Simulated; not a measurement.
# Si2SrNb2, a composed functional: a self-consistent calculation at fixed positions

Program: an electronic-structure code (development build), plane waves with its own PAW datasets. The cell is a known structure type with other elements put in, then strained and with its atoms displaced. It was generated, and needn't be a real material.

## Input

Lengths are in Å, energies in eV and positions fractional. Keys for the starting density, mixing and convergence are left out.

```yaml
crystal:
  lattice:
    - [-0.004278, 4.338272, 0.017615]
    - [4.348937, -0.004278, 0.005543]
    - [2.165979, 2.146815, -4.951329]
  atoms:
    - { symbol: Si, position: [0.30174, 0.355953, 0.290388] }
    - { symbol: Si, position: [0.582957, 0.619515, 0.754511] }
    - { symbol: Sr, position: [0.024463, 0.976572, 0.982493] }
    - { symbol: Nb, position: [0.770179, 0.198186, 0.422038], spin: 1.0 }
    - { symbol: Nb, position: [0.150485, 0.745989, 0.490645], spin: 1.0 }
kpoints:
  mp_grid: { grid: [5, 5, 4], shift: [0, 0, 0] }
magnetization:
  spin_polarized: true
scf:
  occupations: { method: fermi_dirac, width: 0.0214 }
hamiltonian:
  pseudopotentials: { kind: paw }
  xc:
    exchange: pbe
    correlation: pbe
    exx: { coeff: 0.344, omega: 0.21 }
basis:
  ecutwfc: 420
```

## Result

- Free energy: -13928.2170 eV per cell, -2785.6434 eV per atom (its zero depends on the PAW datasets)
- Energy extrapolated to zero smearing: -13928.2162 eV per cell
- Valence electrons: 44
- k-points at the start of the run: 51
- Spin: collinear
- Total spin moment of the cell: about 0.9 μB

Electrons near each atom are the smooth valence density's integral over a sphere (radii in Å: Si 1.40, Sr 1.40, Nb 1.40). The spheres may overlap, only waves up to 11 Å⁻¹ are summed, and the values aren't ionic charges. The spin moments are the program's own, from other spheres that don't overlap.

| Atom | Electrons | Spin moment, μB |
|---|---|---|
| Si 1 | 4.34 | 0.00 |
| Si 2 | 3.70 | -0.01 |
| Sr 3 | 8.21 | 0.04 |
| Nb 4 | 11.87 | 0.22 |
| Nb 5 | 11.81 | 0.14 |

Long-wave Fourier components of the smooth valence density, as its integral over the cell times exp(-iG·r), in electrons:

| h k l | d, Å | Re | Im |
|---|---|---|---|
| 0 0 1 | 4.963 | -12.5 | -4.49 |
| 0 1 0 | 3.987 | 6.08 | 1.17 |
| 1 0 0 | 3.987 | 10.1 | -0.25 |
| 0 1 1 | 3.980 | -2.41 | -0.99 |
| 1 0 1 | 3.963 | 0.87 | -2.31 |
| 1 -1 0 | 3.074 | -5.11 | -1.59 |
| 1 1 1 | 3.068 | -3.63 | -7.77 |
| 1 0 -1 | 2.641 | -1.54 | -0.34 |
| 0 1 -1 | 2.636 | 5.77 | 0.29 |
| 0 1 2 | 2.630 | 9.71 | 5.34 |
| 1 0 2 | 2.620 | 4.68 | 0.08 |
| 1 1 0 | 2.619 | 13.7 | 4.52 |
| 1 -1 -1 | 2.618 | 11.4 | -3.28 |
| 1 -1 1 | 2.609 | 13.8 | 2.84 |

This state isn't known to be the ground state.
